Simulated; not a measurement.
# Pd12Te4, r2SCAN: a self-consistent calculation at fixed positions

Program: an electronic-structure code (development build), plane waves with its own PAW datasets. The cell is a known structure type with other elements put in, then strained and with its atoms displaced. It was generated, and needn't be a real material.

## Input

Lengths are in Å, energies in eV and positions fractional. Keys for the starting density, mixing and convergence are left out.

```yaml
crystal:
  lattice:
    - [6.660091, -0.027525, -0.008936]
    - [-0.034319, 8.304844, -0.267921]
    - [-0.007731, -0.185907, 5.567819]
  atoms:
    - { symbol: Pd, position: [0.022638, 0.246227, 0.87619] }
    - { symbol: Pd, position: [0.487151, 0.743188, 0.357101] }
    - { symbol: Pd, position: [0.549052, 0.259425, 0.637441] }
    - { symbol: Pd, position: [0.973772, 0.743573, 0.128275] }
    - { symbol: Te, position: [0.911744, 0.2483, 0.464647] }
    - { symbol: Te, position: [0.618081, 0.753399, 0.967743] }
    - { symbol: Te, position: [0.383627, 0.254506, 0.052558] }
    - { symbol: Te, position: [0.10373, 0.75428, 0.538824] }
    - { symbol: Pd, position: [0.17344, 0.060587, 0.313] }
    - { symbol: Pd, position: [0.326917, 0.934124, 0.822908] }
    - { symbol: Pd, position: [0.670067, 0.427357, 0.152632] }
    - { symbol: Pd, position: [0.827641, 0.574081, 0.673219] }
    - { symbol: Pd, position: [0.815818, 0.936338, 0.65858] }
    - { symbol: Pd, position: [0.675191, 0.07183, 0.165205] }
    - { symbol: Pd, position: [0.329549, 0.556583, 0.821347] }
    - { symbol: Pd, position: [0.172628, 0.432975, 0.322611] }
kpoints:
  mp_grid: { grid: [3, 2, 3], shift: [0.0, 0.5, 0.5] }
magnetization:
  spin_polarized: false
scf:
  occupations: { method: fermi_dirac }
  lower_state_search: "off"
hamiltonian:
  pseudopotentials: { kind: paw }
  xc: r2scan
basis:
  ecutwfc: 500
```

## Result

- Free energy: -111808.8310 eV per cell, -6988.0519 eV per atom (its zero depends on the PAW datasets)
- Energy extrapolated to zero smearing: -111808.7084 eV per cell
- Valence electrons: 280
- k-points at the start of the run: 9
- Spin: not polarised

Electrons near each atom are the smooth valence density's integral over a sphere (radii in Å: Pd 1.40, Te 1.40). The spheres may overlap, only waves up to 11 Å⁻¹ are summed, and the values aren't ionic charges.

| Atom | Electrons |
|---|---|
| Pd 1 | 17.33 |
| Pd 2 | 17.32 |
| Pd 3 | 17.22 |
| Pd 4 | 17.34 |
| Te 5 | 14.45 |
| Te 6 | 14.46 |
| Te 7 | 14.46 |
| Te 8 | 14.41 |
| Pd 9 | 17.31 |
| Pd 10 | 17.26 |
| Pd 11 | 17.28 |
| Pd 12 | 17.32 |
| Pd 13 | 17.25 |
| Pd 14 | 17.27 |
| Pd 15 | 17.19 |
| Pd 16 | 17.39 |

Long-wave Fourier components of the smooth valence density, as its integral over the cell times exp(-iG·r), in electrons:

| h k l | d, Å | Re | Im |
|---|---|---|---|
| 0 1 0 | 8.291 | -1.16 | -1.16 |
| 1 0 0 | 6.660 | 1.43 | 3.56 |
| 0 0 1 | 5.559 | 3.77 | -1.62 |
| 1 -1 0 | 5.214 | 3.45 | 1.37 |
| 1 1 0 | 5.171 | 0.19 | 0.50 |
| 0 1 -1 | 4.764 | 9.25 | -1.99 |
| 0 1 1 | 4.483 | -11.5 | -4.03 |
| 1 0 -1 | 4.274 | -19.6 | -0.03 |
| 1 0 1 | 4.261 | -26.5 | -1.11 |
| 0 2 0 | 4.146 | -27.3 | 1.07 |
| 1 -1 1 | 3.879 | 15.0 | -5.35 |
| 1 1 -1 | 3.871 | -13.8 | -3.96 |
| 1 -1 -1 | 3.731 | 12.3 | 0.24 |
| 1 1 1 | 3.707 | -15.1 | 1.39 |

This state isn't known to be the ground state.
